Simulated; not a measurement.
# Cu2, PBE: a self-consistent calculation at fixed positions

Program: an electronic-structure code (development build), plane waves with its own PAW datasets. The system is an isolated atom, molecule or cluster in a periodic box.

## Input

Lengths are in Å, energies in eV and positions fractional. Keys for the starting density, mixing and convergence are left out.

```yaml
crystal:
  lattice:
    - [10.156292, 0.0, 0.0]
    - [0.0, 7.738625, 0.0]
    - [0.0, 0.0, 7.666573]
  atoms:
    - { symbol: Cu, position: [0.501793, 0.816114, 0.969859] }
    - { symbol: Cu, position: [0.653226, 0.027814, 0.925885] }
kpoints:
  mp_grid: { grid: [1, 1, 1], shift: [0.0, 0.0, 0.0] }
magnetization:
  spin_polarized: false
scf:
  occupations: { method: fermi_dirac }
  lower_state_search: "off"
hamiltonian:
  pseudopotentials: { kind: paw }
  xc: pbe
basis:
  ecutwfc: 420
```

## Result

- Free energy: -13245.6233 eV per cell, -6622.8116 eV per atom (its zero depends on the PAW datasets)
- Energy extrapolated to zero smearing: -13245.6222 eV per cell
- Valence electrons: 38
- k-points at the start of the run: 1
- Spin: not polarised

Electrons near each atom are the smooth valence density's integral over a sphere (radii in Å: Cu 1.40). The spheres may overlap, only waves up to 11 Å⁻¹ are summed, and the values aren't ionic charges.

| Atom | Electrons |
|---|---|
| Cu 1 | 18.09 |
| Cu 2 | 18.09 |

Long-wave Fourier components of the smooth valence density, as its integral over the cell times exp(-iG·r), in electrons:

| h k l | d, Å | Re | Im |
|---|---|---|---|
| 1 0 0 | 10.156 | -29.1 | 15.4 |
| 0 1 0 | 7.739 | 25.3 | 13.5 |
| 0 0 1 | 7.667 | 33.9 | 11.5 |
| 1 1 0 | 6.155 | -15.1 | -0.05 |
| 1 -1 0 | 6.155 | -19.4 | 28.7 |
| 1 0 1 | 6.119 | -32.9 | 5.28 |
| 1 0 -1 | 6.119 | -19.9 | 21.0 |
| 0 1 1 | 5.446 | 20.5 | 21.9 |
| 0 1 -1 | 5.446 | 23.9 | 3.92 |
| 2 0 0 | 5.078 | 11.3 | -16.6 |
| 1 1 1 | 4.800 | -17.4 | -5.98 |
| 1 1 -1 | 4.800 | -9.56 | 3.21 |
| 1 -1 1 | 4.800 | -25.5 | 19.4 |
| 1 -1 -1 | 4.800 | -8.86 | 32.5 |

This state isn't known to be the ground state.
